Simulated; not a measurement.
# Sr2Ni3S2O2, LDA: a self-consistent calculation at fixed positions

Program: an electronic-structure code (development build), plane waves with its own PAW datasets. The cell is a known structure type with other elements put in, then strained and with its atoms displaced. It was generated, and needn't be a real material.

## Input

Lengths are in Å, energies in eV and positions fractional. Keys for the starting density, mixing and convergence are left out.

```yaml
crystal:
  lattice:
    - [-0.010198, 4.023528, 0.045451]
    - [3.842459, -0.010198, -0.009211]
    - [1.937535, 1.901052, -9.135846]
  atoms:
    - { symbol: Sr, position: [0.60169, 0.597383, 0.809436] }
    - { symbol: Sr, position: [0.431288, 0.419119, 0.189774] }
    - { symbol: Ni, position: [0.99699, 0.997516, 0.993979] }
    - { symbol: S, position: [0.175692, 0.176021, 0.655254] }
    - { symbol: S, position: [0.830481, 0.828131, 0.339283] }
    - { symbol: Ni, position: [0.279151, 0.735448, 0.494002] }
    - { symbol: Ni, position: [0.751706, 0.245004, 0.496154] }
    - { symbol: O, position: [0.992677, 0.508047, 0.002917] }
    - { symbol: O, position: [0.497586, 0.007664, 0.998157] }
kpoints:
  mp_grid: { grid: [5, 5, 2], shift: [0.5, 0.0, 0.0] }
magnetization:
  spin_polarized: false
scf:
  occupations: { method: fermi_dirac }
  lower_state_search: "off"
hamiltonian:
  pseudopotentials: { kind: paw }
  xc: lda
basis:
  ecutwfc: 420
```

## Result

- Free energy: -27064.9383 eV per cell, -3007.2154 eV per atom (its zero depends on the PAW datasets)
- Energy extrapolated to zero smearing: -27064.7328 eV per cell
- Valence electrons: 98
- k-points at the start of the run: 26
- Spin: not polarised

Electrons near each atom are the smooth valence density's integral over a sphere (radii in Å: Sr 1.40, Ni 1.38, S 1.32, O 0.95). The spheres may overlap, only waves up to 11 Å⁻¹ are summed, and the values aren't ionic charges.

| Atom | Electrons |
|---|---|
| Sr 1 | 8.09 |
| Sr 2 | 8.09 |
| Ni 3 | 17.99 |
| S 4 | 5.34 |
| S 5 | 5.37 |
| Ni 6 | 17.54 |
| Ni 7 | 17.54 |
| O 8 | 5.63 |
| O 9 | 5.61 |

Long-wave Fourier components of the smooth valence density, as its integral over the cell times exp(-iG·r), in electrons:

| h k l | d, Å | Re | Im |
|---|---|---|---|
| 0 0 1 | 9.152 | -5.08 | -0.55 |
| 0 0 2 | 4.576 | 44.6 | 2.90 |
| 1 0 0 | 3.948 | 5.43 | 1.72 |
| 1 0 1 | 3.910 | 11.4 | 1.67 |
| 0 1 1 | 3.764 | 9.97 | 1.56 |
| 0 1 0 | 3.757 | 7.25 | 0.65 |
| 1 0 -1 | 3.394 | 12.3 | -0.27 |
| 1 0 2 | 3.324 | 8.79 | 0.89 |
| 0 1 2 | 3.258 | 9.46 | 1.18 |
| 0 1 -1 | 3.245 | 10.6 | -0.36 |
| 0 0 3 | 3.051 | -8.01 | -0.89 |
| 1 -1 0 | 2.786 | -8.14 | 3.02 |
| 1 1 1 | 2.772 | -8.85 | -0.08 |
| 1 0 -2 | 2.739 | 20.9 | -0.96 |

This state isn't known to be the ground state.
